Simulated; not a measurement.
# Ga4O12La4Co4Fe4S4, a composed functional: a self-consistent calculation at fixed positions

Program: an electronic-structure code (development build), plane waves with its own PAW datasets. The cell is a stack of two films. It was generated, and needn't be a real material.

## Input

Lengths are in Å, energies in eV and positions fractional. Keys for the starting density, mixing and convergence are left out.

```yaml
crystal:
  lattice:
    - [5.686773, -0.114142, -0.033356]
    - [-0.11373, 5.4938, -0.120838]
    - [-0.086296, -0.313759, 14.050647]
  atoms:
    - { symbol: Ga, position: [0.158148, 0.739224, 0.079909] }
    - { symbol: Ga, position: [0.662092, 0.225342, 0.371359] }
    - { symbol: Ga, position: [0.678924, 0.220085, 0.087458] }
    - { symbol: Ga, position: [0.179258, 0.722154, 0.370047] }
    - { symbol: O, position: [0.46288, 0.498683, 0.069432] }
    - { symbol: O, position: [0.94405, 0.014583, 0.357292] }
    - { symbol: O, position: [0.617025, 0.226919, 0.221129] }
    - { symbol: O, position: [0.111709, 0.68735, 0.517755] }
    - { symbol: O, position: [0.978381, 0.439452, 0.096067] }
    - { symbol: O, position: [0.455827, 0.94008, 0.387501] }
    - { symbol: O, position: [0.891016, 0.956896, 0.097953] }
    - { symbol: O, position: [0.397435, 0.444422, 0.387121] }
    - { symbol: O, position: [0.225824, 0.713464, 0.23299] }
    - { symbol: O, position: [0.726368, 0.223083, 0.514141] }
    - { symbol: O, position: [0.387186, 0.988584, 0.066185] }
    - { symbol: O, position: [0.899892, 0.480688, 0.356147] }
    - { symbol: La, position: [0.172667, 0.231172, 0.22744] }
    - { symbol: La, position: [0.66328, 0.713109, 0.511383] }
    - { symbol: La, position: [0.649645, 0.732837, 0.221588] }
    - { symbol: La, position: [0.178154, 0.213717, 0.51855] }
    - { symbol: Co, position: [0.310345, 0.807557, 0.889694] }
    - { symbol: Co, position: [0.306558, 0.294989, 0.7095] }
    - { symbol: Co, position: [0.797828, 0.804706, 0.702096] }
    - { symbol: Co, position: [0.793953, 0.287964, 0.896951] }
    - { symbol: Fe, position: [0.663339, 0.181231, 0.66345] }
    - { symbol: Fe, position: [0.929278, 0.917141, 0.844989] }
    - { symbol: Fe, position: [0.421216, 0.17773, 0.842386] }
    - { symbol: Fe, position: [0.179105, 0.92176, 0.66815] }
    - { symbol: S, position: [0.921346, 0.417747, 0.752563] }
    - { symbol: S, position: [0.678432, 0.67293, 0.928582] }
    - { symbol: S, position: [0.187971, 0.418027, 0.926796] }
    - { symbol: S, position: [0.414501, 0.697254, 0.752712] }
kpoints:
  mp_grid: { grid: [3, 4, 2], shift: [0.5, 0.5, 0.0] }
magnetization:
  spin_polarized: false
scf:
  occupations: { method: methfessel_paxton, width: 0.1807 }
  lower_state_search: "off"
hamiltonian:
  pseudopotentials: { kind: paw }
  xc:
    exchange: { pbe: { weight: 1.0, kappa: 0.591, mu: 0.1908 } }
    correlation: lyp
basis:
  ecutwfc: 420
```

## Result

- Free energy: -88606.8141 eV per cell, -2768.9629 eV per atom (its zero depends on the PAW datasets)
- Energy extrapolated to zero smearing: -88606.8139 eV per cell
- Valence electrons: 324
- k-points at the start of the run: 12
- Spin: not polarised

Electrons near each atom are the smooth valence density's integral over a sphere (radii in Å: Ga 1.40, O 0.95, La 1.40, Co 1.39, Fe 1.40, S 1.32). The spheres may overlap, only waves up to 11 Å⁻¹ are summed, and the values aren't ionic charges.

| Atom | Electrons |
|---|---|
| Ga 1 | 12.59 |
| Ga 2 | 12.85 |
| Ga 3 | 12.64 |
| Ga 4 | 12.69 |
| O 5 | 5.56 |
| O 6 | 5.66 |
| O 7 | 5.71 |
| O 8 | 5.57 |
| O 9 | 5.65 |
| O 10 | 5.73 |
| O 11 | 5.68 |
| O 12 | 5.71 |
| O 13 | 5.70 |
| O 14 | 5.62 |
| O 15 | 5.62 |
| O 16 | 5.69 |
| La 17 | 8.10 |
| La 18 | 8.15 |
| La 19 | 8.10 |
| La 20 | 8.20 |
| Co 21 | 17.09 |
| Co 22 | 17.26 |
| Co 23 | 17.00 |
| Co 24 | 16.90 |
| Fe 25 | 15.79 |
| Fe 26 | 15.76 |
| Fe 27 | 16.02 |
| Fe 28 | 15.91 |
| S 29 | 5.40 |
| S 30 | 5.28 |
| S 31 | 5.32 |
| S 32 | 5.59 |

Long-wave Fourier components of the smooth valence density, as its integral over the cell times exp(-iG·r), in electrons:

| h k l | d, Å | Re | Im |
|---|---|---|---|
| 0 0 1 | 14.039 | 10.4 | 33.7 |
| 0 0 2 | 7.020 | -27.8 | 16.0 |
| 1 0 0 | 5.683 | -4.42 | -1.83 |
| 0 1 0 | 5.486 | 27.9 | -10.5 |
| 1 0 -1 | 5.292 | -2.48 | -0.67 |
| 1 0 1 | 5.243 | -0.02 | -2.07 |
| 0 1 -1 | 5.189 | -7.28 | -23.3 |
| 0 1 1 | 5.034 | 5.35 | 26.6 |
| 0 0 3 | 4.680 | 9.15 | -29.0 |
| 1 0 -2 | 4.446 | -0.96 | 6.53 |
| 0 1 -2 | 4.420 | -13.5 | 8.09 |
| 1 0 2 | 4.388 | 5.08 | 0.48 |
| 0 1 2 | 4.232 | -15.2 | 0.62 |
| 1 -1 0 | 4.031 | -34.5 | -29.1 |

This state isn't known to be the ground state.
